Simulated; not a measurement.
# F6KTl2Mo, PBE: a self-consistent calculation at fixed positions

Program: an electronic-structure code (development build), plane waves with its own PAW datasets. The cell is strained, with displaced atoms. It was generated, and needn't be a real material.

## Input

Lengths are in Å, energies in eV and positions fractional. Keys for the starting density, mixing and convergence are left out.

```yaml
crystal:
  lattice:
    - [-0.030478, 4.50297, 4.477918]
    - [4.470425, -0.012721, 4.460161]
    - [4.479575, 4.494362, -0.02187]
  atoms:
    - { symbol: F, position: [0.743882, 0.237524, 0.229017] }
    - { symbol: F, position: [0.267006, 0.731258, 0.227764] }
    - { symbol: F, position: [0.216187, 0.777143, 0.776652] }
    - { symbol: F, position: [0.782038, 0.198903, 0.79109] }
    - { symbol: F, position: [0.264957, 0.19723, 0.742427] }
    - { symbol: F, position: [0.789335, 0.756206, 0.250747] }
    - { symbol: K, position: [0.495308, 0.507509, 0.529563] }
    - { symbol: Tl, position: [0.242195, 0.250453, 0.267547] }
    - { symbol: Tl, position: [0.73697, 0.754012, 0.757662] }
    - { symbol: Mo, position: [0.002151, 0.010411, 0.985421] }
kpoints:
  mp_grid: { grid: [4, 4, 4], shift: [0.0, 0.5, 0.5] }
magnetization:
  spin_polarized: false
scf:
  occupations: { method: fermi_dirac }
  lower_state_search: "off"
hamiltonian:
  pseudopotentials: { kind: paw }
  xc: pbe
basis:
  ecutwfc: 420
```

## Result

- Free energy: -34235.7133 eV per cell, -3423.5713 eV per atom (its zero depends on the PAW datasets)
- Energy extrapolated to zero smearing: -34235.5108 eV per cell
- Valence electrons: 91
- k-points at the start of the run: 32
- Spin: not polarised

Electrons near each atom are the smooth valence density's integral over a sphere (radii in Å: F 0.96, K 1.40, Tl 1.40, Mo 1.40). The spheres may overlap, only waves up to 11 Å⁻¹ are summed, and the values aren't ionic charges.

| Atom | Electrons |
|---|---|
| F 1 | 6.67 |
| F 2 | 6.66 |
| F 3 | 6.73 |
| F 4 | 6.76 |
| F 5 | 6.70 |
| F 6 | 6.69 |
| K 7 | 7.98 |
| Tl 8 | 11.08 |
| Tl 9 | 11.08 |
| Mo 10 | 12.90 |

Long-wave Fourier components of the smooth valence density, as its integral over the cell times exp(-iG·r), in electrons:

| h k l | d, Å | Re | Im |
|---|---|---|---|
| 1 0 0 | 5.208 | 6.26 | -0.54 |
| 0 0 1 | 5.195 | 7.49 | 2.02 |
| 0 1 0 | 5.181 | 9.33 | 0.24 |
| 1 1 1 | 5.162 | 12.7 | 1.57 |
| 1 0 1 | 4.505 | 11.2 | 2.11 |
| 0 1 1 | 4.490 | 10.5 | 5.33 |
| 1 1 0 | 4.480 | 11.2 | 0.23 |
| 1 -1 0 | 3.188 | 17.4 | 0.66 |
| 1 0 -1 | 3.185 | 17.0 | 1.91 |
| 0 1 -1 | 3.178 | 17.7 | -4.27 |
| 2 1 1 | 3.175 | 17.6 | 5.19 |
| 1 1 2 | 3.173 | 16.8 | -2.45 |
| 1 2 1 | 3.157 | 17.9 | -1.40 |
| 2 0 1 | 2.719 | 2.31 | 1.68 |

This state isn't known to be the ground state.
